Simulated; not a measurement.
# Sc4B7GaCo12, a composed functional: a self-consistent calculation at fixed positions

Program: an electronic-structure code (development build), plane waves with its own PAW datasets. The cell is a crystal's, with a point defect. It was generated, and needn't be a real material.

## Input

Lengths are in Å, energies in eV and positions fractional. Keys for the starting density, mixing and convergence are left out.

```yaml
crystal:
  lattice:
    - [7.553397, 4.210507, -0.183254]
    - [-2.556949, 4.278317, -0.031181]
    - [-0.093701, -0.098468, 6.116232]
  atoms:
    - { symbol: Sc, position: [0.004372, 0.001716, 0.999446] }
    - { symbol: Sc, position: [0.995077, 0.996262, 0.498613] }
    - { symbol: Sc, position: [0.502292, 0.499439, 0.996698] }
    - { symbol: Sc, position: [0.506635, 0.499711, 0.499084] }
    - { symbol: B, position: [0.164448, 0.505331, 0.994703] }
    - { symbol: Ga, position: [0.159085, 0.4966, 0.503121] }
    - { symbol: B, position: [0.669283, 0.000323, 0.996471] }
    - { symbol: B, position: [0.667531, 0.995679, 0.505081] }
    - { symbol: B, position: [0.335667, 2.2e-05, 0.998143] }
    - { symbol: B, position: [0.335221, 0.006249, 0.499029] }
    - { symbol: B, position: [0.833366, 0.505602, 0.997057] }
    - { symbol: B, position: [0.833299, 0.501274, 0.496266] }
    - { symbol: Co, position: [0.244486, 0.754171, 0.245691] }
    - { symbol: Co, position: [0.250097, 0.753081, 0.744607] }
    - { symbol: Co, position: [0.743388, 0.243409, 0.250306] }
    - { symbol: Co, position: [0.747046, 0.254949, 0.746846] }
    - { symbol: Co, position: [0.247978, 0.242328, 0.257095] }
    - { symbol: Co, position: [0.247295, 0.253375, 0.753183] }
    - { symbol: Co, position: [0.755307, 0.746609, 0.249697] }
    - { symbol: Co, position: [0.74829, 0.757276, 0.75152] }
    - { symbol: Co, position: [0.001967, 0.491449, 0.253] }
    - { symbol: Co, position: [0.999828, 0.497915, 0.743159] }
    - { symbol: Co, position: [0.499506, 0.006879, 0.246825] }
    - { symbol: Co, position: [0.497739, 0.000226, 0.742625] }
kpoints:
  mp_grid: { grid: [2, 4, 3], shift: [0.0, 0.0, 0.0] }
magnetization:
  spin_polarized: false
scf:
  occupations: { method: methfessel_paxton, width: 0.0289 }
  lower_state_search: "off"
hamiltonian:
  pseudopotentials: { kind: paw }
  xc: { exchange: { rpw86: 0.22, slater: 0.78 }, correlation: lyp }
basis:
  ecutwfc: 420
```

## Result

- Free energy: -73825.5424 eV per cell, -3076.0643 eV per atom (its zero depends on the PAW datasets)
- Energy extrapolated to zero smearing: -73825.5422 eV per cell
- Valence electrons: 282
- k-points at the start of the run: 14
- Spin: not polarised

Electrons near each atom are the smooth valence density's integral over a sphere (radii in Å: Sc 1.40, B 1.15, Ga 1.40, Co 1.39). The spheres may overlap, only waves up to 11 Å⁻¹ are summed, and the values aren't ionic charges.

| Atom | Electrons |
|---|---|
| Sc 1 | 9.49 |
| Sc 2 | 9.53 |
| Sc 3 | 9.46 |
| Sc 4 | 9.50 |
| B 5 | 2.92 |
| Ga 6 | 14.22 |
| B 7 | 2.93 |
| B 8 | 2.96 |
| B 9 | 2.91 |
| B 10 | 2.99 |
| B 11 | 2.89 |
| B 12 | 2.96 |
| Co 13 | 17.41 |
| Co 14 | 17.53 |
| Co 15 | 17.32 |
| Co 16 | 17.36 |
| Co 17 | 17.40 |
| Co 18 | 17.45 |
| Co 19 | 17.26 |
| Co 20 | 17.32 |
| Co 21 | 17.58 |
| Co 22 | 17.57 |
| Co 23 | 17.28 |
| Co 24 | 17.35 |

Long-wave Fourier components of the smooth valence density, as its integral over the cell times exp(-iG·r), in electrons:

| h k l | d, Å | Re | Im |
|---|---|---|---|
| 1 0 0 | 8.638 | 5.77 | -7.82 |
| 0 0 1 | 6.112 | -11.3 | 0.53 |
| 1 0 -1 | 5.093 | -5.57 | 7.99 |
| 0 1 0 | 4.982 | -7.31 | -1.71 |
| 1 0 1 | 4.891 | -5.26 | 6.18 |
| 1 -1 0 | 4.374 | -38.5 | 5.15 |
| 2 0 0 | 4.319 | -37.2 | -11.6 |
| 1 1 0 | 4.259 | -38.9 | 7.26 |
| 0 1 -1 | 3.887 | 10.0 | 2.28 |
| 0 1 1 | 3.836 | 7.76 | -0.65 |
| 2 0 -1 | 3.600 | 3.29 | 7.32 |
| 1 -1 -1 | 3.573 | 8.06 | -6.89 |
| 1 1 -1 | 3.549 | 5.25 | -6.96 |
| 1 -1 1 | 3.540 | 3.21 | -7.11 |

This state isn't known to be the ground state.
